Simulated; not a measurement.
# Ge2O2, PBE: a self-consistent calculation at fixed positions

Program: an electronic-structure code (development build), plane waves with its own PAW datasets. The cell is disordered. It was generated, and needn't be a real material.

## Input

Lengths are in Å, energies in eV and positions fractional. Keys for the starting density, mixing and convergence are left out.

```yaml
crystal:
  lattice:
    - [4.204601, 0.532509, -0.26642]
    - [-0.268309, 3.16472, 1.212237]
    - [-0.241524, 0.004471, 4.016554]
  atoms:
    - { symbol: Ge, position: [0.630316, 0.145809, 0.071871] }
    - { symbol: Ge, position: [0.996276, 0.435673, 0.531144] }
    - { symbol: O, position: [0.393092, 0.893471, 0.600875] }
    - { symbol: O, position: [0.083479, 0.757059, 0.947507] }
kpoints:
  mp_grid: { grid: [4, 6, 5], shift: [0.5, 0.5, 0.0] }
magnetization:
  spin_polarized: false
scf:
  occupations: { method: fermi_dirac }
  lower_state_search: "off"
hamiltonian:
  pseudopotentials: { kind: paw }
  xc: pbe
basis:
  ecutwfc: 420
```

## Result

- Free energy: -9719.8557 eV per cell, -2429.9639 eV per atom (its zero depends on the PAW datasets)
- Energy extrapolated to zero smearing: -9719.8361 eV per cell
- Valence electrons: 40
- k-points at the start of the run: 60
- Spin: not polarised

Electrons near each atom are the smooth valence density's integral over a sphere (radii in Å: Ge 1.40, O 0.95). The spheres may overlap, only waves up to 11 Å⁻¹ are summed, and the values aren't ionic charges.

| Atom | Electrons |
|---|---|
| Ge 1 | 12.52 |
| Ge 2 | 12.66 |
| O 3 | 5.45 |
| O 4 | 5.48 |

Long-wave Fourier components of the smooth valence density, as the integral over the cell of the density times exp(-iG·r), in electrons:

| h k l | d, Å | Re | Im |
|---|---|---|---|
| 1 0 0 | 4.206 | 3.97 | 2.69 |
| 0 0 1 | 3.716 | -0.19 | 1.95 |
| 0 1 0 | 3.163 | 0.70 | -4.27 |
| 0 1 1 | 3.015 | 5.62 | -3.30 |
| 1 0 -1 | 2.996 | -14.0 | 2.29 |
| 1 0 1 | 2.613 | -3.40 | 9.23 |
| 1 1 0 | 2.611 | -5.30 | 4.47 |
| 1 -1 -1 | 2.509 | 1.46 | -6.45 |
| 1 -1 0 | 2.452 | -21.8 | -1.08 |
| 1 1 1 | 2.395 | 16.6 | 14.7 |
| 2 0 0 | 2.103 | 9.30 | -6.80 |
| 0 1 -1 | 2.064 | 13.1 | 0.79 |
| 2 0 -1 | 1.948 | -2.59 | -13.9 |
| 1 1 -1 | 1.946 | 4.92 | 15.5 |

This state isn't known to be the ground state.
